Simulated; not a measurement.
# Cs2I5FePt, PBE: a self-consistent calculation at fixed positions

Program: an electronic-structure code (development build), plane waves with its own PAW datasets. The cell is a crystal's, with a point defect. It was generated, and needn't be a real material.

## Input

Lengths are in Å, energies in eV and positions fractional. Keys for the starting density, mixing and convergence are left out.

```yaml
crystal:
  lattice:
    - [0.157548, 5.583026, 5.648536]
    - [5.531752, 0.24516, 5.560924]
    - [5.544897, 5.508559, 0.232014]
  atoms:
    - { symbol: Cs, position: [0.242832, 0.262295, 0.277572] }
    - { symbol: Cs, position: [0.736512, 0.762019, 0.744217] }
    - { symbol: I, position: [0.246064, 0.240399, 0.754121] }
    - { symbol: Fe, position: [0.761991, 0.772291, 0.206735] }
    - { symbol: I, position: [0.741612, 0.201652, 0.28106] }
    - { symbol: I, position: [0.233079, 0.775892, 0.772529] }
    - { symbol: I, position: [0.252746, 0.777697, 0.24034] }
    - { symbol: I, position: [0.752457, 0.246996, 0.800642] }
    - { symbol: Pt, position: [0.000134, 0.003781, 0.992759] }
kpoints:
  mp_grid: { grid: [3, 3, 3], shift: [0.5, 0.5, 0.0] }
magnetization:
  spin_polarized: false
scf:
  occupations: { method: fermi_dirac }
  lower_state_search: "off"
hamiltonian:
  pseudopotentials: { kind: paw }
  xc: pbe
basis:
  ecutwfc: 420
```

## Result

- Free energy: -65909.6114 eV per cell, -7323.2902 eV per atom (its zero depends on the PAW datasets)
- Energy extrapolated to zero smearing: -65909.3241 eV per cell
- Valence electrons: 137
- k-points at the start of the run: 14
- Spin: not polarised

Electrons near each atom are the smooth valence density's integral over a sphere (radii in Å: Cs 1.40, I 1.40, Fe 1.40, Pt 1.40). The spheres may overlap, only waves up to 11 Å⁻¹ are summed, and the values aren't ionic charges.

| Atom | Electrons |
|---|---|
| Cs 1 | 6.70 |
| Cs 2 | 6.71 |
| I 3 | 15.17 |
| Fe 4 | 14.98 |
| I 5 | 15.14 |
| I 6 | 15.22 |
| I 7 | 15.11 |
| I 8 | 15.25 |
| Pt 9 | 17.32 |

Long-wave Fourier components of the smooth valence density, as its integral over the cell times exp(-iG·r), in electrons:

| h k l | d, Å | Re | Im |
|---|---|---|---|
| 1 1 1 | 6.545 | 25.9 | -0.98 |
| 1 0 0 | 6.299 | 17.9 | -0.38 |
| 0 0 1 | 6.186 | 23.4 | 1.04 |
| 0 1 0 | 6.164 | 28.4 | -0.53 |
| 1 1 0 | 5.480 | 30.6 | 3.26 |
| 0 1 1 | 5.456 | 31.3 | 1.38 |
| 1 0 1 | 5.414 | 31.6 | 5.01 |
| 2 1 1 | 3.968 | -2.59 | 6.85 |
| 1 2 1 | 3.916 | -2.12 | -10.1 |
| 1 1 2 | 3.903 | 0.33 | 16.7 |
| 1 0 -1 | 3.819 | -2.46 | 1.11 |
| 1 -1 0 | 3.787 | -0.96 | 0.26 |
| 0 1 -1 | 3.745 | -2.80 | 7.49 |
| 2 2 1 | 3.388 | 15.4 | 0.34 |

This state isn't known to be the ground state.
